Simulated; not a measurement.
# V2Mg2O8Fe2, r2SCAN: a self-consistent calculation at fixed positions

Program: an electronic-structure code (development build), plane waves with its own PAW datasets. The cell is a known structure type with other elements put in, at an estimated volume. It was generated, and needn't be a real material.

## Input

Lengths are in Å, energies in eV and positions fractional. Keys for the starting density, mixing and convergence are left out.

```yaml
crystal:
  lattice:
    - [2.85526, 4.369056, 0.0]
    - [2.85526, -4.369056, 0.0]
    - [0.0, 0.0, -6.329228]
  atoms:
    - { symbol: V, position: [0.851, 0.149, 0.75] }
    - { symbol: V, position: [0.149, 0.851, 0.25] }
    - { symbol: Mg, position: [0.5, 0.5, 0.0] }
    - { symbol: Mg, position: [0.5, 0.5, 0.5] }
    - { symbol: O, position: [0.7335, 0.7717, 0.75] }
    - { symbol: O, position: [0.2665, 0.2283, 0.25] }
    - { symbol: O, position: [0.7717, 0.7335, 0.25] }
    - { symbol: O, position: [0.2283, 0.2665, 0.75] }
    - { symbol: O, position: [0.2584, 0.7416, 0.4686] }
    - { symbol: O, position: [0.7416, 0.2584, 0.9686] }
    - { symbol: O, position: [0.7416, 0.2584, 0.5314] }
    - { symbol: O, position: [0.2584, 0.7416, 0.0314] }
    - { symbol: Fe, position: [0.1641, 0.8359, 0.75] }
    - { symbol: Fe, position: [0.8359, 0.1641, 0.25] }
kpoints:
  mp_grid: { grid: [4, 4, 3], shift: [0.0, 0.0, 0.0] }
magnetization:
  spin_polarized: false
scf:
  occupations: { method: gaussian, width: 0.01 }
  lower_state_search: "off"
hamiltonian:
  pseudopotentials: { kind: paw }
  xc: r2scan
basis:
  ecutwfc: 500
```

## Result

- Free energy: -23213.7767 eV per cell, -1658.1269 eV per atom (its zero depends on the PAW datasets)
- Energy extrapolated to zero smearing: -23213.7765 eV per cell
- Valence electrons: 126
- k-points at the start of the run: 14
- Spin: not polarised

Electrons near each atom are the smooth valence density's integral over a sphere (radii in Å: V 1.40, Mg 1.40, O 0.95, Fe 1.40). The spheres may overlap, only waves up to 11 Å⁻¹ are summed, and the values aren't ionic charges.

| Atom | Electrons |
|---|---|
| V 1 | 14.51 |
| V 2 | 14.51 |
| Mg 3 | 9.33 |
| Mg 4 | 9.33 |
| O 5 | 5.75 |
| O 6 | 5.75 |
| O 7 | 5.75 |
| O 8 | 5.75 |
| O 9 | 5.82 |
| O 10 | 5.82 |
| O 11 | 5.82 |
| O 12 | 5.82 |
| Fe 13 | 15.68 |
| Fe 14 | 15.68 |

Long-wave Fourier components of the smooth valence density, as its integral over the cell times exp(-iG·r), in electrons:

| h k l | d, Å | Re | Im |
|---|---|---|---|
| 0 1 0 | 4.780 | 9.00 | 0.00 |
| 1 0 0 | 4.780 | 9.00 | 0.00 |
| 1 -1 0 | 4.369 | -2.70 | 0.00 |
| 0 1 1 | 3.814 | -2.59 | 0.00 |
| 0 1 -1 | 3.814 | 2.59 | 0.00 |
| 1 0 1 | 3.814 | 2.59 | 0.00 |
| 1 0 -1 | 3.814 | -2.59 | 0.00 |
| 1 -1 1 | 3.596 | 0.22 | 0.00 |
| 1 -1 -1 | 3.596 | -0.22 | 0.00 |
| 0 0 2 | 3.165 | -27.3 | 0.00 |
| 1 1 0 | 2.855 | 51.7 | 0.00 |
| 0 1 2 | 2.639 | -34.2 | 0.00 |
| 0 1 -2 | 2.639 | -34.2 | 0.00 |
| 1 0 2 | 2.639 | -34.2 | 0.00 |

This state isn't known to be the ground state.
